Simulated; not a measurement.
# Au5Eu, PBE: a self-consistent calculation at fixed positions

Program: an electronic-structure code (development build), plane waves with its own PAW datasets. The cell is strained, with displaced atoms. It was generated, and needn't be a real material.

## Input

Lengths are in Å, energies in eV and positions fractional. Keys for the starting density, mixing and convergence are left out.

```yaml
crystal:
  lattice:
    - [5.617645, -0.040764, 0.048343]
    - [-2.844125, 4.999546, 0.137121]
    - [0.039665, 0.15281, 4.549774]
  atoms:
    - { symbol: Au, position: [0.319123, 0.607722, 0.96279] }
    - { symbol: Au, position: [0.585587, 0.30058, 0.957616] }
    - { symbol: Eu, position: [0.003926, 0.938351, 0.955439] }
    - { symbol: Au, position: [0.537503, 0.896656, 0.49285] }
    - { symbol: Au, position: [0.493432, 0.493352, 0.437521] }
    - { symbol: Au, position: [0.985593, 0.464395, 0.530901] }
kpoints:
  mp_grid: { grid: [4, 4, 4], shift: [0.5, 0.0, 0.5] }
magnetization:
  spin_polarized: true
scf:
  occupations: { method: fermi_dirac, width: 0.0405 }
hamiltonian:
  pseudopotentials: { kind: paw }
  xc: pbe
basis:
  ecutwfc: 420
```

## Result

- Free energy: -74512.8117 eV per cell, -12418.8019 eV per atom (its zero depends on the PAW datasets)
- Energy extrapolated to zero smearing: -74512.8005 eV per cell
- Valence electrons: 112
- k-points at the start of the run: 32
- Spin: collinear
- Total spin moment of the cell: about 7.0 μB

Electrons near each atom are the smooth valence density's integral over a sphere (radii in Å: Au 1.40, Eu 1.40). The spheres may overlap, only waves up to 11 Å⁻¹ are summed, and the values aren't ionic charges. The spin moments are the program's own, from other spheres that don't overlap.

| Atom | Electrons | Spin moment, μB |
|---|---|---|
| Au 1 | 18.08 | 0.00 |
| Au 2 | 17.92 | 0.00 |
| Eu 3 | 14.75 | 6.71 |
| Au 4 | 18.20 | 0.00 |
| Au 5 | 18.31 | 0.01 |
| Au 6 | 17.90 | 0.00 |

Long-wave Fourier components of the smooth valence density, as the integral over the cell of the density times exp(-iG·r), in electrons:

| h k l | d, Å | Re | Im |
|---|---|---|---|
| 0 1 0 | 4.971 | -23.4 | 5.28 |
| 1 -1 0 | 4.922 | -4.91 | 8.82 |
| 1 0 0 | 4.859 | -22.1 | -2.05 |
| 0 0 1 | 4.542 | -2.38 | 7.50 |
| 0 1 1 | 3.469 | 10.9 | -3.24 |
| 1 0 1 | 3.400 | 6.88 | -2.22 |
| 1 -1 -1 | 3.366 | 10.7 | -9.92 |
| 1 -1 1 | 3.310 | 14.0 | -21.2 |
| 0 1 -1 | 3.248 | 8.63 | -5.79 |
| 1 0 -1 | 3.241 | 5.17 | -15.2 |
| 1 -2 0 | 2.873 | 25.5 | -4.57 |
| 1 1 0 | 2.835 | 17.1 | 8.52 |
| 2 -1 0 | 2.808 | 9.31 | -7.78 |
| 0 2 0 | 2.485 | 20.9 | 16.2 |

This state isn't known to be the ground state.
